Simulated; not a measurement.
# Co2Te2Ag5Br5, a composed functional: a self-consistent calculation at fixed positions

Program: an electronic-structure code (development build), plane waves with its own PAW datasets. The cell is a stack of two films. It was generated, and needn't be a real material.

## Input

Lengths are in Å, energies in eV and positions fractional. Keys for the starting density, mixing and convergence are left out.

```yaml
crystal:
  lattice:
    - [3.892992, -0.012096, -0.062489]
    - [0.014334, -4.591409, 0.001052]
    - [-0.274823, -0.003905, 17.303591]
  atoms:
    - { symbol: Co, position: [0.781031, 0.918018, 0.036123] }
    - { symbol: Co, position: [0.78798, 0.385922, 0.031499] }
    - { symbol: Te, position: [0.335951, 0.128926, 0.102039] }
    - { symbol: Te, position: [0.792851, 0.65319, 0.178358] }
    - { symbol: Ag, position: [0.966964, 0.023171, 0.307771] }
    - { symbol: Ag, position: [0.468682, 0.4922, 0.462165] }
    - { symbol: Ag, position: [0.988895, 0.0217, 0.605693] }
    - { symbol: Ag, position: [0.462883, 0.544084, 0.740906] }
    - { symbol: Ag, position: [0.940048, 0.034895, 0.903416] }
    - { symbol: Br, position: [0.494526, 0.522394, 0.315582] }
    - { symbol: Br, position: [0.977531, 0.034637, 0.467922] }
    - { symbol: Br, position: [0.489041, 0.472239, 0.6091] }
    - { symbol: Br, position: [0.008301, 0.033753, 0.755117] }
    - { symbol: Br, position: [0.494142, 0.556496, 0.896753] }
kpoints:
  mp_grid: { grid: [5, 4, 1], shift: [0.5, 0.5, 0.0] }
magnetization:
  spin_polarized: false
scf:
  occupations: { method: fermi_dirac }
  lower_state_search: "off"
hamiltonian:
  pseudopotentials: { kind: paw }
  xc:
    exchange: { pbe: { weight: 1.0, kappa: 0.563, mu: 0.2569 } }
    correlation: lyp
basis:
  ecutwfc: 420
```

## Result

- Free energy: -76287.1230 eV per cell, -5449.0802 eV per atom (its zero depends on the PAW datasets)
- Energy extrapolated to zero smearing: -76286.9708 eV per cell
- Valence electrons: 196
- k-points at the start of the run: 10
- Spin: not polarised

Electrons near each atom are the smooth valence density's integral over a sphere (radii in Å: Co 1.39, Te 1.40, Ag 1.40, Br 1.40). The spheres may overlap, only waves up to 11 Å⁻¹ are summed, and the values aren't ionic charges.

| Atom | Electrons |
|---|---|
| Co 1 | 17.06 |
| Co 2 | 16.77 |
| Te 3 | 14.28 |
| Te 4 | 14.11 |
| Ag 5 | 17.90 |
| Ag 6 | 18.02 |
| Ag 7 | 18.09 |
| Ag 8 | 18.09 |
| Ag 9 | 18.03 |
| Br 10 | 6.16 |
| Br 11 | 6.22 |
| Br 12 | 6.32 |
| Br 13 | 6.17 |
| Br 14 | 6.09 |

Long-wave Fourier components of the smooth valence density, as its integral over the cell times exp(-iG·r), in electrons:

| h k l | d, Å | Re | Im |
|---|---|---|---|
| 0 0 1 | 17.297 | 17.9 | -3.95 |
| 0 0 2 | 8.649 | 18.2 | -14.4 |
| 0 0 3 | 5.766 | 15.5 | -13.2 |
| 0 1 0 | 4.591 | 14.3 | -6.09 |
| 0 1 1 | 4.438 | 14.8 | -6.96 |
| 0 1 -1 | 4.437 | 12.7 | 2.26 |
| 0 0 4 | 4.324 | 6.14 | -14.2 |
| 0 1 2 | 4.056 | 6.91 | -16.3 |
| 0 1 -2 | 4.054 | 6.89 | -14.7 |
| 1 0 0 | 3.892 | 13.1 | 31.7 |
| 1 0 -1 | 3.823 | -2.37 | 34.8 |
| 1 0 1 | 3.771 | 21.5 | 22.7 |
| 0 1 3 | 3.593 | 16.8 | 23.3 |
| 1 0 -2 | 3.592 | -3.70 | 13.9 |

This state isn't known to be the ground state.
